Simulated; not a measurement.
# SnSe4Cu2Hg, PBE: a self-consistent calculation at fixed positions

Program: an electronic-structure code (development build), plane waves with its own PAW datasets. The cell is strained, with displaced atoms. It was generated, and needn't be a real material.

## Input

Lengths are in Å, energies in eV and positions fractional. Keys for the starting density, mixing and convergence are left out.

```yaml
crystal:
  lattice:
    - [0.11582, 5.825489, 0.068586]
    - [5.796396, 0.11582, 0.082173]
    - [2.875625, 2.903478, -5.65788]
  atoms:
    - { symbol: Sn, position: [0.488518, 0.507595, 0.0094] }
    - { symbol: Se, position: [0.387664, 0.403142, 0.718016] }
    - { symbol: Se, position: [0.600384, 0.109868, 0.287029] }
    - { symbol: Se, position: [0.869374, 0.880002, 0.719496] }
    - { symbol: Se, position: [0.121277, 0.599416, 0.282763] }
    - { symbol: Cu, position: [0.751352, 0.248677, 0.504933] }
    - { symbol: Cu, position: [0.241343, 0.734467, 0.51048] }
    - { symbol: Hg, position: [0.995779, 0.006698, 0.011882] }
kpoints:
  mp_grid: { grid: [4, 4, 3], shift: [0.0, 0.0, 0.5] }
magnetization:
  spin_polarized: false
scf:
  occupations: { method: fermi_dirac, width: 0.0289 }
  lower_state_search: "off"
hamiltonian:
  pseudopotentials: { kind: paw }
  xc: pbe
basis:
  ecutwfc: 420
```

## Result

- Free energy: -54966.0938 eV per cell, -6870.7617 eV per atom (its zero depends on the PAW datasets)
- Energy extrapolated to zero smearing: -54966.0933 eV per cell
- Valence electrons: 136
- k-points at the start of the run: 26
- Spin: not polarised

Electrons near each atom are the smooth valence density's integral over a sphere (radii in Å: Sn 1.40, Se 1.40, Cu 1.40, Hg 1.40). The spheres may overlap, only waves up to 11 Å⁻¹ are summed, and the values aren't ionic charges.

| Atom | Electrons |
|---|---|
| Sn 1 | 12.35 |
| Se 2 | 15.15 |
| Se 3 | 15.12 |
| Se 4 | 15.10 |
| Se 5 | 15.20 |
| Cu 6 | 18.64 |
| Cu 7 | 18.72 |
| Hg 8 | 18.61 |

Long-wave Fourier components of the smooth valence density, as its integral over the cell times exp(-iG·r), in electrons:

| h k l | d, Å | Re | Im |
|---|---|---|---|
| 0 0 1 | 5.730 | -17.8 | -0.11 |
| 1 0 0 | 5.238 | 4.44 | -0.57 |
| 0 1 0 | 5.227 | 2.25 | 0.58 |
| 1 0 1 | 5.143 | 3.37 | -0.98 |
| 0 1 1 | 5.113 | 4.44 | -1.22 |
| 1 1 1 | 4.189 | -7.02 | -4.49 |
| 1 -1 0 | 4.027 | -7.46 | 6.26 |
| 1 1 0 | 3.442 | 51.3 | 48.6 |
| 1 1 2 | 3.325 | 53.4 | -48.4 |
| 1 -1 1 | 3.300 | 51.9 | 42.4 |
| 1 -1 -1 | 3.289 | 53.6 | -41.4 |
| 0 1 -1 | 3.230 | 8.49 | 1.15 |
| 1 0 -1 | 3.228 | 6.04 | 0.04 |
| 1 0 2 | 3.161 | 6.20 | -1.25 |

This state isn't known to be the ground state.
